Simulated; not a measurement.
# B2Lu, BLYP: a self-consistent calculation at fixed positions

Program: an electronic-structure code (development build), plane waves with its own PAW datasets. The cell is a known structure type with other elements put in, at an estimated volume, with no exact symmetry. It was generated, and needn't be a real material.

## Input

Lengths are in Å, energies in eV and positions fractional. Keys for the starting density, mixing and convergence are left out.

```yaml
crystal:
  lattice:
    - [3.24237199, -0.00088264, 0.01734721]
    - [-1.62195062, 2.80662986, -0.03857906]
    - [0.01981659, -0.03944758, 3.6744857]
  atoms:
    - { symbol: B, position: [0.307513, 0.674286, 0.543596] }
    - { symbol: B, position: [0.679878, 0.326438, 0.499702] }
    - { symbol: Lu, position: [0.010061, 0.981976, 0.963703] }
kpoints:
  mp_grid: { grid: [6, 6, 5], shift: [0.0, 0.5, 0.0] }
magnetization:
  spin_polarized: false
scf:
  occupations: { method: fermi_dirac }
  lower_state_search: "off"
hamiltonian:
  pseudopotentials: { kind: paw }
  xc: blyp
basis:
  ecutwfc: 420
```

## Result

- Free energy: -15069.7948 eV per cell, -5023.2649 eV per atom (its zero depends on the PAW datasets)
- Energy extrapolated to zero smearing: -15069.7793 eV per cell
- Valence electrons: 31
- k-points at the start of the run: 90
- Spin: not polarised

Electrons near each atom are the smooth valence density's integral over a sphere (radii in Å: B 1.15, Lu 1.40). The spheres may overlap, only waves up to 11 Å⁻¹ are summed, and the values aren't ionic charges.

| Atom | Electrons |
|---|---|
| B 1 | 3.17 |
| B 2 | 3.10 |
| Lu 3 | 23.32 |

Long-wave Fourier components of the smooth valence density, as the integral over the cell of the density times exp(-iG·r), in electrons:

| h k l | d, Å | Re | Im |
|---|---|---|---|
| 0 0 1 | 3.674 | 15.0 | 4.89 |
| 1 -1 0 | 2.808 | 14.6 | -2.98 |
| 1 0 0 | 2.807 | 15.5 | -1.10 |
| 0 1 0 | 2.806 | 15.2 | 1.88 |
| 0 1 -1 | 2.253 | 14.9 | -1.47 |
| 1 -1 1 | 2.253 | 14.9 | 0.63 |
| 1 0 -1 | 2.232 | 13.7 | -3.89 |
| 1 0 1 | 2.229 | 14.5 | 2.18 |
| 1 -1 -1 | 2.210 | 13.8 | -5.17 |
| 0 1 1 | 2.207 | 13.5 | 4.50 |
| 0 0 2 | 1.837 | 10.8 | 4.78 |
| 2 -1 0 | 1.621 | 9.58 | -2.26 |
| 1 -2 0 | 1.620 | 9.48 | -2.72 |
| 1 1 0 | 1.620 | 9.81 | 0.49 |

This state isn't known to be the ground state.
